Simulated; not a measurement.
# Fe4P4Co, PBE: a self-consistent calculation at fixed positions

Program: an electronic-structure code (development build), plane waves with its own PAW datasets. The cell is a crystal's, with a point defect. It was generated, and needn't be a real material.

## Input

Lengths are in Å, energies in eV and positions fractional. Keys for the starting density, mixing and convergence are left out.

```yaml
crystal:
  lattice:
    - [5.613291, 0.110561, -0.034368]
    - [0.123314, 6.046071, 0.040591]
    - [-0.02051, 0.021718, 3.30773]
  atoms:
    - { symbol: Fe, position: [0.026373, 0.213621, 0.27045] }
    - { symbol: Fe, position: [0.997942, 0.820842, 0.744779] }
    - { symbol: Fe, position: [0.478723, 0.731836, 0.727037] }
    - { symbol: Fe, position: [0.518953, 0.298708, 0.20782] }
    - { symbol: P, position: [0.159704, 0.552941, 0.235998] }
    - { symbol: P, position: [0.830196, 0.40933, 0.794757] }
    - { symbol: P, position: [0.311102, 0.1094, 0.83842] }
    - { symbol: P, position: [0.684926, 0.936752, 0.320793] }
    - { symbol: Co, position: [0.774343, 0.107899, 0.830023] }
kpoints:
  mp_grid: { grid: [3, 3, 5], shift: [0.5, 0.0, 0.5] }
magnetization:
  spin_polarized: false
scf:
  occupations: { method: fermi_dirac }
  lower_state_search: "off"
hamiltonian:
  pseudopotentials: { kind: paw }
  xc: pbe
basis:
  ecutwfc: 420
```

## Result

- Free energy: -26069.0050 eV per cell, -2896.5561 eV per atom (its zero depends on the PAW datasets)
- Energy extrapolated to zero smearing: -26068.8248 eV per cell
- Valence electrons: 101
- k-points at the start of the run: 23
- Spin: not polarised

Electrons near each atom are the smooth valence density's integral over a sphere (radii in Å: Fe 1.40, P 1.39, Co 1.39). The spheres may overlap, only waves up to 11 Å⁻¹ are summed, and the values aren't ionic charges.

| Atom | Electrons |
|---|---|
| Fe 1 | 16.69 |
| Fe 2 | 16.04 |
| Fe 3 | 15.68 |
| Fe 4 | 16.34 |
| P 5 | 4.70 |
| P 6 | 5.61 |
| P 7 | 5.01 |
| P 8 | 5.69 |
| Co 9 | 18.85 |

Long-wave Fourier components of the smooth valence density, as its integral over the cell times exp(-iG·r), in electrons:

| h k l | d, Å | Re | Im |
|---|---|---|---|
| 0 1 0 | 6.042 | 15.4 | -12.1 |
| 1 0 0 | 5.609 | 3.31 | 13.0 |
| 1 1 0 | 4.196 | 20.7 | 8.31 |
| 1 -1 0 | 4.031 | 2.00 | 13.5 |
| 0 0 1 | 3.307 | 6.90 | 11.7 |
| 0 2 0 | 3.021 | -31.9 | -4.44 |
| 0 1 1 | 2.918 | -29.8 | 4.43 |
| 0 1 -1 | 2.885 | 35.6 | -20.9 |
| 1 0 -1 | 2.865 | 8.09 | 3.97 |
| 1 0 1 | 2.833 | -11.9 | 7.15 |
| 2 0 0 | 2.805 | 27.5 | 0.57 |
| 1 2 0 | 2.706 | 9.37 | 3.03 |
| 1 -2 0 | 2.616 | -2.53 | 6.04 |
| 1 1 -1 | 2.598 | 8.61 | -2.07 |

This state isn't known to be the ground state.
